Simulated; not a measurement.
# O12Co4Sc4, PBE +U: a self-consistent calculation at fixed positions

Program: an electronic-structure code (development build), plane waves with its own PAW datasets. The cell is a known structure type with other elements put in, at an estimated volume. It was generated, and needn't be a real material.

## Input

Lengths are in Å, energies in eV and positions fractional. Keys for the starting density, mixing and convergence are left out.

```yaml
crystal:
  lattice:
    - [0.0, 8.95840908, 0.0]
    - [5.17214464, 0.0, 0.0]
    - [0.0, 0.0, 4.3539459]
  atoms:
    - { symbol: O, position: [0.0741, 0.2223, 0.5] }
    - { symbol: O, position: [0.5741, 0.7223, 0.5] }
    - { symbol: O, position: [0.3518, 0.5, 0.5] }
    - { symbol: O, position: [0.8518, 0.0, 0.5] }
    - { symbol: O, position: [0.0741, 0.7777, 0.5] }
    - { symbol: O, position: [0.5741, 0.2777, 0.5] }
    - { symbol: Co, position: [0.0, 0.0, 0.25594] }
    - { symbol: Co, position: [0.5, 0.5, 0.25594] }
    - { symbol: Co, position: [0.0, 0.0, 0.74406] }
    - { symbol: Co, position: [0.5, 0.5, 0.74406] }
    - { symbol: Sc, position: [0.33335, 0.99995, 0.5] }
    - { symbol: Sc, position: [0.83335, 0.49995, 0.5] }
    - { symbol: Sc, position: [0.16665, 0.50005, 0.0] }
    - { symbol: Sc, position: [0.66665, 5.0e-05, 0.0] }
    - { symbol: O, position: [0.4259, 0.2777, 0.0] }
    - { symbol: O, position: [0.9259, 0.7777, 0.0] }
    - { symbol: O, position: [0.1482, 0.0, 0.0] }
    - { symbol: O, position: [0.6482, 0.5, 0.0] }
    - { symbol: O, position: [0.4259, 0.7223, 0.0] }
    - { symbol: O, position: [0.9259, 0.2223, 0.0] }
kpoints:
  mp_grid: { grid: [2, 4, 4], shift: [0.5, 0.5, 0.0] }
magnetization:
  spin_polarized: true
scf:
  occupations: { method: gaussian, width: 0.1994 }
hamiltonian:
  pseudopotentials: { kind: paw }
  xc: pbe
  hubbard:
    projectors: all-electron-ortho-atomic
    sites: [{ species: Co, l: d, u_eff: 4.7 }]
basis:
  ecutwfc: 420
```

## Result

- Free energy: -35839.7658 eV per cell, -1791.9883 eV per atom (its zero depends on the PAW datasets)
- Energy extrapolated to zero smearing: -35839.7657 eV per cell
- Valence electrons: 184
- k-points at the start of the run: 12
- Spin: collinear, with every site's spin moment under 0.01 μB

Electrons near each atom are the smooth valence density's integral over a sphere (radii in Å: O 0.95, Co 1.39, Sc 1.40). The spheres may overlap, only waves up to 11 Å⁻¹ are summed, and the values aren't ionic charges.

| Atom | Electrons |
|---|---|
| O 1 | 5.89 |
| O 2 | 5.89 |
| O 3 | 5.89 |
| O 4 | 5.89 |
| O 5 | 5.89 |
| O 6 | 5.89 |
| Co 7 | 21.24 |
| Co 8 | 21.24 |
| Co 9 | 21.24 |
| Co 10 | 21.24 |
| Sc 11 | 9.05 |
| Sc 12 | 9.05 |
| Sc 13 | 9.05 |
| Sc 14 | 9.05 |
| O 15 | 5.84 |
| O 16 | 5.84 |
| O 17 | 5.84 |
| O 18 | 5.84 |
| O 19 | 5.84 |
| O 20 | 5.84 |

Long-wave Fourier components of the smooth valence density, as its integral over the cell times exp(-iG·r), in electrons:

| h k l | d, Å | Re | Im |
|---|---|---|---|
| 1 1 0 | 4.479 | 61.3 | -0.01 |
| 1 -1 0 | 4.479 | 61.3 | -0.01 |
| 2 0 0 | 4.479 | 61.3 | 0.01 |
| 0 0 1 | 4.354 | -2.12 | 0.00 |
| 1 1 1 | 3.122 | -1.92 | 10.0 |
| 1 1 -1 | 3.122 | -1.92 | 10.0 |
| 1 -1 1 | 3.122 | -1.92 | 10.0 |
| 1 -1 -1 | 3.122 | -1.92 | 10.0 |
| 2 0 1 | 3.122 | -1.92 | -10.0 |
| 2 0 -1 | 3.122 | -1.92 | -10.0 |
| 0 2 0 | 2.586 | 53.4 | 0.00 |
| 3 1 0 | 2.586 | 53.4 | 0.00 |
| 3 -1 0 | 2.586 | 53.4 | 0.00 |
| 2 2 0 | 2.240 | 13.0 | 0.03 |

This state isn't known to be the ground state.
